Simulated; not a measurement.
# V2C2O6, a composed functional +U: a self-consistent calculation at fixed positions

Program: an electronic-structure code (development build), plane waves with its own PAW datasets. The cell is a known structure type with other elements put in, at an estimated volume. It was generated, and needn't be a real material.

## Input

Lengths are in Å, energies in eV and positions fractional. Keys for the starting density, mixing and convergence are left out.

```yaml
crystal:
  lattice:
    - [4.39099292, 0.0, 0.0]
    - [-2.19549646, 3.80271623, 0.0]
    - [-2.19549646, 1.26757208, 4.24610225]
  atoms:
    - { symbol: V, position: [0.0, 0.0, 0.0] }
    - { symbol: V, position: [0.5, 0.5, 0.5] }
    - { symbol: C, position: [0.25, 0.75, 0.75] }
    - { symbol: C, position: [0.75, 0.25, 0.25] }
    - { symbol: O, position: [0.5383, 0.75, 0.75] }
    - { symbol: O, position: [0.25, 0.0383, 0.75] }
    - { symbol: O, position: [0.9617, 0.4617, 0.75] }
    - { symbol: O, position: [0.4617, 0.25, 0.25] }
    - { symbol: O, position: [0.75, 0.9617, 0.25] }
    - { symbol: O, position: [0.0383, 0.5383, 0.25] }
kpoints:
  mp_grid: { grid: [5, 5, 4], shift: [0.5, 0.5, 0.5] }
magnetization:
  spin_polarized: false
scf:
  occupations: { method: fermi_dirac }
  lower_state_search: "off"
hamiltonian:
  pseudopotentials: { kind: paw }
  xc: { exchange: { b88: 0.71, slater: 0.29 }, correlation: lda }
  hubbard:
    projectors: all-electron-ortho-atomic
    sites: [{ species: V, l: d, u_eff: 5.76 }]
basis:
  ecutwfc: 420
```

## Result

- Free energy: -9747.8307 eV per cell, -974.7831 eV per atom (its zero depends on the PAW datasets)
- Energy extrapolated to zero smearing: -9747.7312 eV per cell
- Valence electrons: 70
- k-points at the start of the run: 30
- Spin: not polarised

Electrons near each atom are the smooth valence density's integral over a sphere (radii in Å: V 1.40, C 1.06, O 0.95). The spheres may overlap, only waves up to 11 Å⁻¹ are summed, and the values aren't ionic charges.

| Atom | Electrons |
|---|---|
| V 1 | 13.98 |
| V 2 | 13.98 |
| C 3 | 6.28 |
| C 4 | 6.28 |
| O 5 | 6.21 |
| O 6 | 6.21 |
| O 7 | 6.21 |
| O 8 | 6.21 |
| O 9 | 6.21 |
| O 10 | 6.21 |

Eigenvalues of the Hubbard occupation matrices (for one spin):

- V 1 3d: 0.06 0.18 0.18 0.71 0.71
- V 2 3d: 0.06 0.18 0.18 0.71 0.71

Long-wave Fourier components of the smooth valence density, as its integral over the cell times exp(-iG·r), in electrons:

| h k l | d, Å | Re | Im |
|---|---|---|---|
| 0 1 1 | 3.265 | 8.46 | 0.00 |
| 1 0 -1 | 3.265 | 8.46 | 0.00 |
| 1 -1 0 | 3.265 | 8.46 | 0.00 |
| 0 1 -1 | 2.442 | 21.7 | 0.00 |
| 1 0 1 | 2.442 | 21.7 | 0.00 |
| 1 -1 -2 | 2.442 | 21.7 | 0.00 |
| 1 1 0 | 2.196 | 5.88 | 0.00 |
| 1 -2 -1 | 2.196 | 5.88 | 0.00 |
| 2 -1 -1 | 2.196 | 5.88 | 0.00 |
| 0 0 2 | 2.123 | -9.82 | 0.00 |
| 1 1 -1 | 1.950 | -14.4 | 0.00 |
| 1 -2 0 | 1.950 | 14.3 | 0.00 |
| 1 -2 -2 | 1.950 | -14.3 | 0.00 |
| 1 1 1 | 1.950 | 14.4 | 0.00 |

A later search on this cell and these settings reached a lower state, so the state above isn't the ground state.
